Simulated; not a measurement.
# Mg2Mo2Br4, r2SCAN with spin-orbit coupling: a self-consistent calculation at fixed positions

Program: an electronic-structure code (development build), plane waves with its own PAW datasets. The cell is a known structure type with other elements put in, at an estimated volume. It was generated, and needn't be a real material.

## Input

Lengths are in Å, energies in eV and positions fractional. Keys for the starting density, mixing and convergence are left out.

```yaml
crystal:
  lattice:
    - [3.645783, 0.0, 0.0]
    - [-1.822885, 3.157347, 0.0]
    - [0.0, 0.0, 13.214215]
  atoms:
    - { symbol: Mg, position: [0.0, 0.0, 0.0] }
    - { symbol: Mg, position: [0.0, 0.0, 0.5] }
    - { symbol: Mo, position: [0.33333, 0.66667, 0.75] }
    - { symbol: Mo, position: [0.66666, 0.33333, 0.25] }
    - { symbol: Br, position: [0.33333, 0.66667, 0.1384] }
    - { symbol: Br, position: [0.66666, 0.33333, 0.6384] }
    - { symbol: Br, position: [0.33333, 0.66667, 0.3616] }
    - { symbol: Br, position: [0.66667, 0.33334, 0.8616] }
kpoints:
  mp_grid: { grid: [6, 6, 2], shift: [0.0, 0.0, 0.5] }
magnetization:
  noncollinear: true
  spin_orbit: true
scf:
  occupations: { method: gaussian, width: 0.1116 }
hamiltonian:
  pseudopotentials: { kind: paw_fr }
  xc: r2scan
basis:
  ecutwfc: 500
```

## Result

- Free energy: -24928.1144 eV per cell, -3116.0143 eV per atom (its zero depends on the PAW datasets)
- Energy extrapolated to zero smearing: -24928.0793 eV per cell
- Valence electrons: 76
- k-points at the start of the run: 7
- Spin: spinor wavefunctions, with every site's spin moment under 0.01 μB

Electrons near each atom are the smooth valence density's integral over a sphere (radii in Å: Mg 1.40, Mo 1.40, Br 1.40). The spheres may overlap, only waves up to 11 Å⁻¹ are summed, and the values aren't ionic charges.

| Atom | Electrons |
|---|---|
| Mg 1 | 8.92 |
| Mg 2 | 8.92 |
| Mo 3 | 12.83 |
| Mo 4 | 12.83 |
| Br 5 | 6.42 |
| Br 6 | 6.42 |
| Br 7 | 6.42 |
| Br 8 | 6.42 |

Long-wave Fourier components of the smooth valence density, as its integral over the cell times exp(-iG·r), in electrons:

| h k l | d, Å | Re | Im |
|---|---|---|---|
| 0 0 2 | 6.607 | -10.3 | 0.00 |
| 0 0 4 | 3.304 | 19.4 | 0.00 |
| 1 0 0 | 3.157 | 0.06 | 0.00 |
| 1 -1 0 | 3.157 | 0.06 | 0.00 |
| 0 1 0 | 3.157 | 0.06 | 0.00 |
| 1 0 1 | 3.071 | 6.06 | 0.00 |
| 1 0 -1 | 3.071 | -6.06 | 0.00 |
| 1 -1 1 | 3.071 | -6.06 | 0.00 |
| 1 -1 -1 | 3.071 | 6.06 | 0.00 |
| 0 1 1 | 3.071 | -6.06 | 0.00 |
| 0 1 -1 | 3.071 | 6.06 | 0.00 |
| 1 0 2 | 2.849 | 21.9 | 0.00 |
| 1 0 -2 | 2.849 | 21.9 | 0.00 |
| 1 -1 2 | 2.849 | 21.9 | 0.00 |

A later search on this cell and these settings reached a state 110 meV per atom lower, so the state above isn't the ground state.
